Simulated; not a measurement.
# DyCl2, PBE +U: a self-consistent calculation at fixed positions

Program: an electronic-structure code (development build), plane waves with its own PAW datasets. The cell is a known structure type with other elements put in, at an estimated volume. It was generated, and needn't be a real material.

## Input

Lengths are in Å, energies in eV and positions fractional. Keys for the starting density, mixing and convergence are left out.

```yaml
crystal:
  lattice:
    - [0.0, 3.31687107, 3.31687107]
    - [3.31687107, 0.0, 3.31687107]
    - [3.31687107, 3.31687107, 0.0]
  atoms:
    - { symbol: Dy, position: [0.0, 0.0, 0.0], spin: 4.0 }
    - { symbol: Cl, position: [0.25, 0.25, 0.25] }
    - { symbol: Cl, position: [0.75, 0.75, 0.75] }
kpoints:
  mp_grid: { grid: [5, 5, 5], shift: [0.0, 0.0, 0.0] }
magnetization:
  spin_polarized: true
scf:
  occupations: { method: fermi_dirac, width: 0.0107 }
hamiltonian:
  pseudopotentials: { kind: paw }
  xc: pbe
  hubbard:
    projectors: all-electron-ortho-atomic
    sites: [{ species: Dy, l: f, u_eff: 6.59 }]
basis:
  ecutwfc: 420
```

## Result

- Free energy: -12770.4919 eV per cell, -4256.8306 eV per atom (its zero depends on the PAW datasets)
- Energy extrapolated to zero smearing: -12770.4919 eV per cell
- Valence electrons: 34
- k-points at the start of the run: 63 (the crystal's symmetry wasn't imposed)
- Spin: collinear
- Total spin moment of the cell: about 4.0 μB

Electrons near each atom are the smooth valence density's integral over a sphere (radii in Å: Dy 1.40, Cl 1.28). The spheres may overlap, only waves up to 11 Å⁻¹ are summed, and the values aren't ionic charges. The spin moments are the program's own, from other spheres that don't overlap.

| Atom | Electrons | Spin moment, μB |
|---|---|---|
| Dy 1 | 17.93 | 3.98 |
| Cl 2 | 6.30 | -0.01 |
| Cl 3 | 6.30 | -0.01 |

Eigenvalues of the Hubbard occupation matrices (spin up; spin down):

- Dy 1 4f: 1.00 1.00 1.00 1.00 1.00 1.00 1.00; 0.00 0.00 0.00 0.00 0.99 0.99 0.99

Long-wave Fourier components of the smooth valence density, as the integral over the cell of the density times exp(-iG·r), in electrons:

| h k l | d, Å | Re | Im |
|---|---|---|---|
| 0 0 1 | 3.830 | 14.8 | 0.00 |
| 0 1 0 | 3.830 | 14.8 | 0.00 |
| 1 0 0 | 3.830 | 14.8 | 0.00 |
| 1 1 1 | 3.830 | 14.8 | 0.00 |
| 0 1 1 | 3.317 | 5.56 | 0.00 |
| 1 0 1 | 3.317 | 5.56 | 0.00 |
| 1 1 0 | 3.317 | 5.56 | 0.00 |
| 0 1 -1 | 2.345 | 15.0 | 0.00 |
| 1 0 -1 | 2.345 | 15.0 | 0.00 |
| 1 1 2 | 2.345 | 15.0 | 0.00 |
| 1 2 1 | 2.345 | 15.0 | 0.00 |
| 1 -1 0 | 2.345 | 15.0 | 0.00 |
| 2 1 1 | 2.345 | 15.0 | 0.00 |
| 0 1 2 | 2.000 | 8.83 | 0.00 |

This state isn't known to be the ground state. An open f shell has many self-consistent states, and a run often ends in a higher one.
